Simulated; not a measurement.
# Cs2Co2Cl6, a composed functional +U: a self-consistent calculation at fixed positions

Program: an electronic-structure code (development build), plane waves with its own PAW datasets. The cell is strained, with displaced atoms. It was generated, and needn't be a real material.

## Input

Lengths are in Å, energies in eV and positions fractional. Keys for the starting density, mixing and convergence are left out.

```yaml
crystal:
  lattice:
    - [7.30318, 0.040112, -0.038585]
    - [-3.616852, 6.47189, -0.032757]
    - [-0.032314, -0.050334, 6.175836]
  atoms:
    - { symbol: Cs, position: [0.335929, 0.662956, 0.72821] }
    - { symbol: Cs, position: [0.672931, 0.330666, 0.226361] }
    - { symbol: Co, position: [0.018865, 0.994275, 0.030134] }
    - { symbol: Co, position: [0.988333, 0.004897, 0.506001] }
    - { symbol: Cl, position: [0.16818, 0.846647, 0.27067] }
    - { symbol: Cl, position: [0.311724, 0.147851, 0.750104] }
    - { symbol: Cl, position: [0.153904, 0.308783, 0.253879] }
    - { symbol: Cl, position: [0.83992, 0.121021, 0.748833] }
    - { symbol: Cl, position: [0.700103, 0.81654, 0.254266] }
    - { symbol: Cl, position: [0.858619, 0.693969, 0.734113] }
kpoints:
  mp_grid: { grid: [3, 3, 3], shift: [0.5, 0.5, 0.0] }
magnetization:
  spin_polarized: false
scf:
  occupations: { method: fermi_dirac }
  lower_state_search: "off"
hamiltonian:
  pseudopotentials: { kind: paw }
  xc: { exchange: rpbe, correlation: lda }
  hubbard:
    projectors: all-electron-ortho-atomic
    sites: [{ species: Co, l: d, u_eff: 5.43 }]
basis:
  ecutwfc: 420
```

## Result

- Free energy: -28422.8273 eV per cell, -2842.2827 eV per atom (its zero depends on the PAW datasets)
- Energy extrapolated to zero smearing: -28422.7224 eV per cell
- Valence electrons: 94
- k-points at the start of the run: 14
- Spin: not polarised

Electrons near each atom are the smooth valence density's integral over a sphere (radii in Å: Cs 1.40, Co 1.39, Cl 1.28). The spheres may overlap, only waves up to 11 Å⁻¹ are summed, and the values aren't ionic charges.

| Atom | Electrons |
|---|---|
| Cs 1 | 6.70 |
| Cs 2 | 6.70 |
| Co 3 | 16.09 |
| Co 4 | 16.23 |
| Cl 5 | 6.27 |
| Cl 6 | 6.24 |
| Cl 7 | 6.25 |
| Cl 8 | 6.29 |
| Cl 9 | 6.26 |
| Cl 10 | 6.24 |

Eigenvalues of the Hubbard occupation matrices (for one spin):

- Co 3 3d: 0.14 0.70 0.99 1.00 1.00
- Co 4 3d: 0.19 0.62 0.99 1.00 1.00

Long-wave Fourier components of the smooth valence density, as its integral over the cell times exp(-iG·r), in electrons:

| h k l | d, Å | Re | Im |
|---|---|---|---|
| 0 1 0 | 6.491 | 34.1 | 1.50 |
| 1 0 0 | 6.394 | 33.8 | -0.83 |
| 1 -1 0 | 6.336 | 34.5 | -1.37 |
| 0 0 1 | 6.175 | -1.92 | -2.26 |
| 0 1 -1 | 4.510 | 1.41 | -0.91 |
| 1 0 -1 | 4.480 | -2.27 | 0.90 |
| 0 1 1 | 4.438 | -2.29 | -1.81 |
| 1 -1 -1 | 4.425 | 1.83 | -2.21 |
| 1 -1 1 | 4.420 | -2.90 | -6.11 |
| 1 0 1 | 4.404 | 0.23 | -3.59 |
| 1 1 0 | 3.740 | 27.0 | -0.19 |
| 1 -2 0 | 3.705 | 26.9 | -1.51 |
| 2 -1 0 | 3.651 | 26.7 | 0.39 |
| 0 2 0 | 3.245 | 11.5 | -0.96 |

This state isn't known to be the ground state.
